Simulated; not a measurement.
# Li2AgAlO6HfNa2H6, PBE: a self-consistent calculation at fixed positions

Program: an electronic-structure code (development build), plane waves with its own PAW datasets. The cell is a stack of two films. It was generated, and needn't be a real material.

## Input

Lengths are in Å, energies in eV and positions fractional. Keys for the starting density, mixing and convergence are left out.

```yaml
crystal:
  lattice:
    - [5.14083, -0.029641, 0.009305]
    - [2.477368, 4.592578, 0.034997]
    - [0.01756, 0.065829, 9.963089]
  atoms:
    - { symbol: Li, position: [0.651727, 0.131354, 0.101772] }
    - { symbol: Ag, position: [0.017083, 0.447902, 0.171943] }
    - { symbol: Al, position: [0.334637, 0.797875, 0.23998] }
    - { symbol: Li, position: [0.344055, 0.801803, 0.041475] }
    - { symbol: O, position: [0.699404, 0.74858, 0.707961] }
    - { symbol: O, position: [0.201613, 0.342183, 0.530887] }
    - { symbol: O, position: [0.807675, 0.820784, 0.350018] }
    - { symbol: O, position: [0.211255, 0.640732, 0.895271] }
    - { symbol: O, position: [0.387006, 0.713855, 0.413133] }
    - { symbol: O, position: [0.767521, 0.23358, 0.615215] }
    - { symbol: Hf, position: [0.813332, 0.518378, 0.482178] }
    - { symbol: Na, position: [0.220228, 0.970827, 0.693614] }
    - { symbol: Na, position: [0.668666, 0.419158, 0.908295] }
    - { symbol: H, position: [0.797944, 0.845968, 0.780933] }
    - { symbol: H, position: [0.250797, 0.456063, 0.57566] }
    - { symbol: H, position: [0.889966, 0.946522, 0.405744] }
    - { symbol: H, position: [0.087851, 0.582078, 0.840762] }
    - { symbol: H, position: [0.315695, 0.615098, 0.389007] }
    - { symbol: H, position: [0.688409, 0.123862, 0.571819] }
kpoints:
  mp_grid: { grid: [4, 4, 2], shift: [0.5, 0.5, 0.0] }
magnetization:
  spin_polarized: false
scf:
  occupations: { method: fermi_dirac }
  lower_state_search: "off"
hamiltonian:
  pseudopotentials: { kind: paw }
  xc: pbe
basis:
  ecutwfc: 420
```

## Result

- Free energy: -30730.6961 eV per cell, -1617.4051 eV per atom (its zero depends on the PAW datasets)
- Energy extrapolated to zero smearing: -30730.6295 eV per cell
- Valence electrons: 114
- k-points at the start of the run: 16
- Spin: not polarised

Electrons near each atom are the smooth valence density's integral over a sphere (radii in Å: Li 1.40, Ag 1.40, Al 1.40, O 0.95, Hf 1.40, Na 1.40, H 0.66). The spheres may overlap, only waves up to 11 Å⁻¹ are summed, and the values aren't ionic charges.

| Atom | Electrons |
|---|---|
| Li 1 | 2.44 |
| Ag 2 | 17.93 |
| Al 3 | 2.58 |
| Li 4 | 3.14 |
| O 5 | 5.65 |
| O 6 | 6.10 |
| O 7 | 5.77 |
| O 8 | 5.78 |
| O 9 | 6.18 |
| O 10 | 5.89 |
| Hf 11 | 24.60 |
| Na 12 | 8.43 |
| Na 13 | 8.43 |
| H 14 | 0.73 |
| H 15 | 1.33 |
| H 16 | 0.80 |
| H 17 | 1.01 |
| H 18 | 1.65 |
| H 19 | 1.10 |

Long-wave Fourier components of the smooth valence density, as its integral over the cell times exp(-iG·r), in electrons:

| h k l | d, Å | Re | Im |
|---|---|---|---|
| 0 0 1 | 9.962 | -24.6 | -3.15 |
| 0 0 2 | 4.981 | 14.0 | -4.18 |
| 0 1 0 | 4.606 | -37.6 | 7.68 |
| 1 0 0 | 4.539 | 18.7 | 17.3 |
| 1 1 0 | 4.439 | -14.4 | -25.3 |
| 0 1 1 | 4.202 | 6.77 | 9.39 |
| 0 1 -1 | 4.160 | 6.07 | -16.9 |
| 1 0 -1 | 4.135 | -5.43 | -3.97 |
| 1 0 1 | 4.125 | -3.41 | -28.6 |
| 1 1 1 | 4.070 | 14.1 | 34.3 |
| 1 1 -1 | 4.040 | 8.51 | -1.19 |
| 0 1 2 | 3.405 | -40.1 | -11.5 |
| 1 0 -2 | 3.360 | 2.55 | 24.6 |
| 0 1 -2 | 3.360 | -4.25 | 1.89 |

This state isn't known to be the ground state.
